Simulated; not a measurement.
# H6Cs2Cd2, a composed functional: a self-consistent calculation at fixed positions

Program: an electronic-structure code (development build), plane waves with its own PAW datasets. The cell is a known structure type with other elements put in, then strained and with its atoms displaced. It was generated, and needn't be a real material.

## Input

Lengths are in Å, energies in eV and positions fractional. Keys for the starting density, mixing and convergence are left out.

```yaml
crystal:
  lattice:
    - [5.385096, 0.006079, 0.002607]
    - [0.007079, 6.257773, 0.008218]
    - [-2.553398, 0.007445, 7.851901]
  atoms:
    - { symbol: H, position: [0.896248, 0.246649, 0.635663] }
    - { symbol: H, position: [0.094824, 0.758485, 0.357407] }
    - { symbol: Cs, position: [0.187862, 0.75684, 0.781873] }
    - { symbol: Cs, position: [0.820591, 0.250364, 0.228853] }
    - { symbol: H, position: [0.68176, 0.445212, 0.821964] }
    - { symbol: H, position: [0.298516, 0.95632, 0.172902] }
    - { symbol: H, position: [0.308961, 0.555226, 0.17457] }
    - { symbol: H, position: [0.695729, 0.04758, 0.824288] }
    - { symbol: Cd, position: [0.755625, 0.248869, 0.757315] }
    - { symbol: Cd, position: [0.235494, 0.748542, 0.237393] }
kpoints:
  mp_grid: { grid: [2, 2, 1], shift: [0, 0, 0] }
magnetization:
  spin_polarized: false
scf:
  occupations: { method: fermi_dirac }
hamiltonian:
  pseudopotentials: { kind: paw }
  xc:
    exchange: pbe
    correlation: pbe
    exx: [{ coeff: 0.2, omega: 0.76 }, { coeff: 0.039 }]
basis:
  ecutwfc: 420
```

## Result

The hybrid ran on the mesh above. Its free energy and density were then corrected to a 4×3×3 mesh, by adding the change that a PBE run showed between the two meshes.

- Free energy: -27953.1812 eV per cell, -2795.3181 eV per atom (its zero depends on the PAW datasets)
- Valence electrons: 64
- k-points at the start of the run: 4
- Spin: not polarised

Electrons near each atom are the smooth valence density's integral over a sphere (radii in Å: H 0.66, Cs 1.40, Cd 1.40). The spheres may overlap, only waves up to 11 Å⁻¹ are summed, and the values aren't ionic charges.

| Atom | Electrons |
|---|---|
| H 1 | 0.82 |
| H 2 | 0.83 |
| Cs 3 | 6.68 |
| Cs 4 | 6.68 |
| H 5 | 0.81 |
| H 6 | 0.78 |
| H 7 | 0.84 |
| H 8 | 0.81 |
| Cd 9 | 19.67 |
| Cd 10 | 19.67 |

Long-wave Fourier components of the smooth valence density, as its integral over the cell times exp(-iG·r), in electrons:

| h k l | d, Å | Re | Im |
|---|---|---|---|
| 0 0 1 | 7.853 | 5.35 | -0.05 |
| 0 1 0 | 6.258 | 0.35 | -0.03 |
| 1 0 0 | 5.122 | 7.17 | -0.05 |
| 1 0 -1 | 5.065 | 26.8 | 0.35 |
| 0 1 1 | 4.900 | 25.1 | 1.46 |
| 0 1 -1 | 4.888 | -25.0 | 0.48 |
| 1 1 0 | 3.969 | 42.1 | 0.76 |
| 1 -1 0 | 3.958 | -41.5 | -0.66 |
| 1 1 -1 | 3.939 | 3.94 | -0.08 |
| 1 -1 -1 | 3.935 | -4.11 | -0.13 |
| 0 0 2 | 3.927 | -42.1 | -0.51 |
| 1 0 1 | 3.788 | -27.6 | -2.09 |
| 1 0 -2 | 3.720 | -1.75 | -0.22 |
| 0 1 2 | 3.330 | 0.28 | 0.35 |

This state isn't known to be the ground state.
